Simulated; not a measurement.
# KCl6, a composed functional: a self-consistent calculation at fixed positions

Program: an electronic-structure code (development build), plane waves with its own PAW datasets. The system is an isolated atom, molecule or cluster in a periodic box.

## Input

Lengths are in Å, energies in eV and positions fractional. Keys for the starting density, mixing and convergence are left out.

```yaml
crystal:
  lattice:
    - [16.248008, 0.0, 0.0]
    - [0.0, 15.59906, 0.0]
    - [0.0, 0.0, 16.304552]
  atoms:
    - { symbol: K, position: [0.500010797, 0.500455373, 0.49827935] }
    - { symbol: Cl, position: [0.58716354, 0.583456507, 0.639873863] }
    - { symbol: Cl, position: [0.638620609, 0.376413418, 0.481856104] }
    - { symbol: Cl, position: [0.417238007, 0.417397616, 0.360126137] }
    - { symbol: Cl, position: [0.361379391, 0.623586582, 0.515385931] }
    - { symbol: Cl, position: [0.584061637, 0.618455842, 0.383777101] }
    - { symbol: Cl, position: [0.417056862, 0.381984438, 0.611546337] }
kpoints:
  mp_grid: { grid: [1, 1, 1], shift: [0.0, 0.0, 0.0] }
magnetization:
  spin_polarized: false
scf:
  occupations: { method: fermi_dirac }
  lower_state_search: "off"
hamiltonian:
  pseudopotentials: { kind: paw }
  xc: { exchange: r2scan, correlation: pbe }
total_charge: 1
basis:
  ecutwfc: 500
```

## Result

- Free energy: -8030.6620 eV per cell, -1147.2374 eV per atom (its zero depends on the PAW datasets)
- Energy extrapolated to zero smearing: -8030.0072 eV per cell
- Valence electrons: 50
- k-points at the start of the run: 1
- Spin: not polarised

Electrons near each atom are the smooth valence density's integral over a sphere (radii in Å: K 1.40, Cl 1.28). The spheres may overlap, only waves up to 11 Å⁻¹ are summed, and the values aren't ionic charges.

| Atom | Electrons |
|---|---|
| K 1 | 7.88 |
| Cl 2 | 5.84 |
| Cl 3 | 5.84 |
| Cl 4 | 5.85 |
| Cl 5 | 5.84 |
| Cl 6 | 5.84 |
| Cl 7 | 5.84 |

Long-wave Fourier components of the smooth valence density, as its integral over the cell times exp(-iG·r), in electrons:

| h k l | d, Å | Re | Im |
|---|---|---|---|
| 0 0 1 | 16.305 | -40.6 | -0.36 |
| 1 0 0 | 16.248 | -40.4 | 0.20 |
| 0 1 0 | 15.599 | -39.6 | 0.07 |
| 1 0 1 | 11.509 | 32.7 | 0.29 |
| 1 0 -1 | 11.509 | 32.3 | -0.40 |
| 0 1 1 | 11.271 | 32.0 | 0.31 |
| 0 1 -1 | 11.271 | 32.3 | -0.26 |
| 1 1 0 | 11.253 | 31.7 | -0.14 |
| 1 -1 0 | 11.253 | 33.2 | -0.15 |
| 1 1 1 | 9.261 | -27.3 | -0.36 |
| 1 1 -1 | 9.261 | -28.1 | 0.33 |
| 1 -1 1 | 9.261 | -24.2 | -0.12 |
| 1 -1 -1 | 9.261 | -25.3 | 0.33 |
| 0 0 2 | 8.152 | 19.7 | 0.44 |

This state isn't known to be the ground state.
